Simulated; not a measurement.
# Ca3YbI2P2, PBE: a self-consistent calculation at fixed positions

Program: an electronic-structure code (development build), plane waves with its own PAW datasets. The cell is a crystal's, with a point defect. It was generated, and needn't be a real material.

## Input

Lengths are in Å, energies in eV and positions fractional. Keys for the starting density, mixing and convergence are left out.

```yaml
crystal:
  lattice:
    - [6.366403, 3.692619, 0.000195]
    - [-2.069933, 3.602203, 0.004889]
    - [-2.100062, 1.193028, 7.150645]
  atoms:
    - { symbol: Ca, position: [0.103533, 0.647287, 0.697501] }
    - { symbol: Ca, position: [0.618961, 0.137504, 0.709049] }
    - { symbol: Ca, position: [0.386209, 0.847678, 0.315648] }
    - { symbol: Yb, position: [0.879484, 0.337032, 0.308003] }
    - { symbol: I, position: [0.009008, 0.99042, 0.009821] }
    - { symbol: I, position: [0.51051, 0.506734, 0.99768] }
    - { symbol: P, position: [0.244033, 0.246276, 0.497562] }
    - { symbol: P, position: [0.74741, 0.733862, 0.504694] }
kpoints:
  mp_grid: { grid: [3, 5, 3], shift: [0.0, 0.5, 0.0] }
magnetization:
  spin_polarized: false
scf:
  occupations: { method: fermi_dirac }
  lower_state_search: "off"
hamiltonian:
  pseudopotentials: { kind: paw }
  xc: pbe
basis:
  ecutwfc: 420
```

## Result

- Free energy: -35793.8125 eV per cell, -4474.2266 eV per atom (its zero depends on the PAW datasets)
- Energy extrapolated to zero smearing: -35793.7649 eV per cell
- Valence electrons: 98
- k-points at the start of the run: 23
- Spin: not polarised

Electrons near each atom are the smooth valence density's integral over a sphere (radii in Å: Ca 1.40, Yb 1.40, I 1.40, P 1.39). The spheres may overlap, only waves up to 11 Å⁻¹ are summed, and the values aren't ionic charges.

| Atom | Electrons |
|---|---|
| Ca 1 | 8.51 |
| Ca 2 | 8.49 |
| Ca 3 | 8.53 |
| Yb 4 | 22.08 |
| I 5 | 15.18 |
| I 6 | 15.18 |
| P 7 | 4.59 |
| P 8 | 4.64 |

Long-wave Fourier components of the smooth valence density, as its integral over the cell times exp(-iG·r), in electrons:

| h k l | d, Å | Re | Im |
|---|---|---|---|
| 1 0 0 | 7.254 | 10.1 | 10.2 |
| 0 0 1 | 7.148 | 5.23 | -12.6 |
| 1 0 -1 | 5.585 | -11.4 | 6.76 |
| 1 0 1 | 4.709 | 3.95 | -11.7 |
| 0 1 1 | 3.992 | -7.87 | 9.37 |
| 0 1 0 | 3.987 | -5.80 | -9.01 |
| 2 0 0 | 3.627 | 22.0 | 8.69 |
| 0 0 2 | 3.574 | -0.05 | 8.48 |
| 1 1 0 | 3.572 | 22.6 | -12.9 |
| 1 -1 -1 | 3.563 | 22.0 | -12.4 |
| 2 0 -1 | 3.481 | -7.80 | -7.55 |
| 1 0 -2 | 3.445 | -1.18 | -9.49 |
| 1 1 1 | 3.436 | -8.01 | -0.03 |
| 1 -1 0 | 3.421 | -7.93 | 1.98 |

This state isn't known to be the ground state.
